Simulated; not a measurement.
# Ni8Pr4Cl8, PBE: a self-consistent calculation at fixed positions

Program: an electronic-structure code (development build), plane waves with its own PAW datasets. The cell is a slab in vacuum. It was generated, and needn't be a real material.

## Input

Lengths are in Å, energies in eV and positions fractional. Keys for the starting density, mixing and convergence are left out.

```yaml
crystal:
  lattice:
    - [4.334525, 0.0, 0.0]
    - [0.057445, -4.23534, 0.0]
    - [0.0, 0.0, 26.764483]
  atoms:
    - { symbol: Ni, position: [0.775634, 0.365892, 0.103965] }
    - { symbol: Ni, position: [0.302682, 0.977537, 0.303686] }
    - { symbol: Ni, position: [0.932064, 0.531742, 0.463123] }
    - { symbol: Ni, position: [0.500121, 0.134917, 0.652594] }
    - { symbol: Ni, position: [0.658378, 0.311311, 0.024801] }
    - { symbol: Ni, position: [0.320638, 0.939614, 0.198677] }
    - { symbol: Ni, position: [0.905318, 0.537102, 0.380942] }
    - { symbol: Ni, position: [0.490065, 0.062589, 0.576865] }
    - { symbol: Pr, position: [0.28527, 0.907189, 0.071994] }
    - { symbol: Pr, position: [0.828773, 0.406244, 0.240559] }
    - { symbol: Pr, position: [0.452498, 0.016437, 0.430951] }
    - { symbol: Pr, position: [0.997547, 0.584532, 0.605662] }
    - { symbol: Cl, position: [0.22648, 0.360907, 0.150138] }
    - { symbol: Cl, position: [0.846976, 0.87817, 0.336101] }
    - { symbol: Cl, position: [0.447496, 0.503846, 0.522033] }
    - { symbol: Cl, position: [0.082953, 0.11743, 0.70173] }
    - { symbol: Cl, position: [0.723361, 0.852057, 0.153983] }
    - { symbol: Cl, position: [0.410584, 0.434341, 0.344072] }
    - { symbol: Cl, position: [0.846712, 0.97548, 0.524882] }
    - { symbol: Cl, position: [0.519904, 0.662973, 0.6995] }
kpoints:
  mp_grid: { grid: [4, 4, 1], shift: [0.5, 0.0, 0.0] }
magnetization:
  spin_polarized: false
scf:
  occupations: { method: fermi_dirac }
  lower_state_search: "off"
hamiltonian:
  pseudopotentials: { kind: paw }
  xc: pbe
basis:
  ecutwfc: 420
```

## Result

- Free energy: -83095.2502 eV per cell, -4154.7625 eV per atom (its zero depends on the PAW datasets)
- Energy extrapolated to zero smearing: -83094.1280 eV per cell
- Valence electrons: 252
- k-points at the start of the run: 8
- Spin: not polarised

Electrons near each atom are the smooth valence density's integral over a sphere (radii in Å: Ni 1.38, Pr 1.40, Cl 1.28). The spheres may overlap, only waves up to 11 Å⁻¹ are summed, and the values aren't ionic charges.

| Atom | Electrons |
|---|---|
| Ni 1 | 17.74 |
| Ni 2 | 17.63 |
| Ni 3 | 17.54 |
| Ni 4 | 17.83 |
| Ni 5 | 17.41 |
| Ni 6 | 17.73 |
| Ni 7 | 18.30 |
| Ni 8 | 18.10 |
| Pr 9 | 10.42 |
| Pr 10 | 10.35 |
| Pr 11 | 10.34 |
| Pr 12 | 10.34 |
| Cl 13 | 6.41 |
| Cl 14 | 6.73 |
| Cl 15 | 6.31 |
| Cl 16 | 6.20 |
| Cl 17 | 6.43 |
| Cl 18 | 6.39 |
| Cl 19 | 6.44 |
| Cl 20 | 6.19 |

Long-wave Fourier components of the smooth valence density, as its integral over the cell times exp(-iG·r), in electrons:

| h k l | d, Å | Re | Im |
|---|---|---|---|
| 0 0 1 | 26.765 | -51.9 | -64.5 |
| 0 0 2 | 13.382 | 12.6 | -53.7 |
| 0 0 3 | 8.921 | 22.6 | -15.8 |
| 0 0 4 | 6.691 | -24.4 | -6.87 |
| 0 0 5 | 5.353 | 2.72 | -15.1 |
| 0 0 6 | 4.461 | 6.55 | -8.64 |
| 1 0 0 | 4.334 | -23.2 | 12.7 |
| 1 0 1 | 4.278 | -7.99 | -8.93 |
| 1 0 -1 | 4.278 | -2.53 | 21.7 |
| 0 1 0 | 4.235 | 8.89 | -22.3 |
| 0 1 1 | 4.183 | 5.66 | -10.8 |
| 0 1 -1 | 4.183 | -11.6 | -22.2 |
| 1 0 2 | 4.123 | 5.21 | 68.3 |
| 1 0 -2 | 4.123 | 0.61 | -0.08 |

This state isn't known to be the ground state.
